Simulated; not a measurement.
# S6, PBE: a self-consistent calculation at fixed positions

Program: an electronic-structure code (development build), plane waves with its own PAW datasets. The system is an isolated atom, molecule or cluster in a periodic box.

## Input

Lengths are in Å, energies in eV and positions fractional. Keys for the starting density, mixing and convergence are left out.

```yaml
crystal:
  lattice:
    - [13.595587, 0.0, 0.0]
    - [0.0, 13.595587, 0.0]
    - [0.0, 0.0, 13.595587]
  atoms:
    - { symbol: S, position: [0.5, 0.5, 0.5] }
    - { symbol: S, position: [0.645913672, 0.5, 0.5] }
    - { symbol: S, position: [0.427043164, 0.626364947, 0.5] }
    - { symbol: S, position: [0.427043164, 0.373635053, 0.5] }
    - { symbol: S, position: [0.5, 0.5, 0.645913672] }
    - { symbol: S, position: [0.5, 0.5, 0.354086328] }
kpoints:
  mp_grid: { grid: [1, 1, 1], shift: [0.0, 0.0, 0.0] }
magnetization:
  spin_polarized: false
scf:
  occupations: { method: gaussian, width: 0.0279 }
  lower_state_search: "off"
hamiltonian:
  pseudopotentials: { kind: paw }
  xc: pbe
basis:
  ecutwfc: 420
```

## Result

- Free energy: -5405.7616 eV per cell, -900.9603 eV per atom (its zero depends on the PAW datasets)
- Energy extrapolated to zero smearing: -5405.7616 eV per cell
- Valence electrons: 36
- k-points at the start of the run: 1
- Spin: not polarised

Electrons near each atom are the smooth valence density's integral over a sphere (radii in Å: S 1.32). The spheres may overlap, only waves up to 11 Å⁻¹ are summed, and the values aren't ionic charges.

| Atom | Electrons |
|---|---|
| S 1 | 6.88 |
| S 2 | 5.29 |
| S 3 | 5.29 |
| S 4 | 5.29 |
| S 5 | 5.30 |
| S 6 | 5.30 |

Long-wave Fourier components of the smooth valence density, as its integral over the cell times exp(-iG·r), in electrons:

| h k l | d, Å | Re | Im |
|---|---|---|---|
| 0 0 1 | 13.596 | -30.0 | 0.00 |
| 0 1 0 | 13.596 | -31.0 | 0.00 |
| 1 0 0 | 13.596 | -31.0 | -0.50 |
| 0 1 1 | 9.614 | 25.4 | 0.00 |
| 0 1 -1 | 9.614 | 25.4 | 0.00 |
| 1 0 1 | 9.614 | 25.4 | 0.48 |
| 1 0 -1 | 9.614 | 25.4 | 0.48 |
| 1 1 0 | 9.614 | 26.7 | -0.91 |
| 1 -1 0 | 9.614 | 26.7 | -0.91 |
| 1 1 1 | 7.849 | -21.5 | 0.87 |
| 1 1 -1 | 7.849 | -21.5 | 0.87 |
| 1 -1 1 | 7.849 | -21.5 | 0.87 |
| 1 -1 -1 | 7.849 | -21.5 | 0.87 |
| 0 0 2 | 6.798 | 17.5 | 0.00 |

This state isn't known to be the ground state.
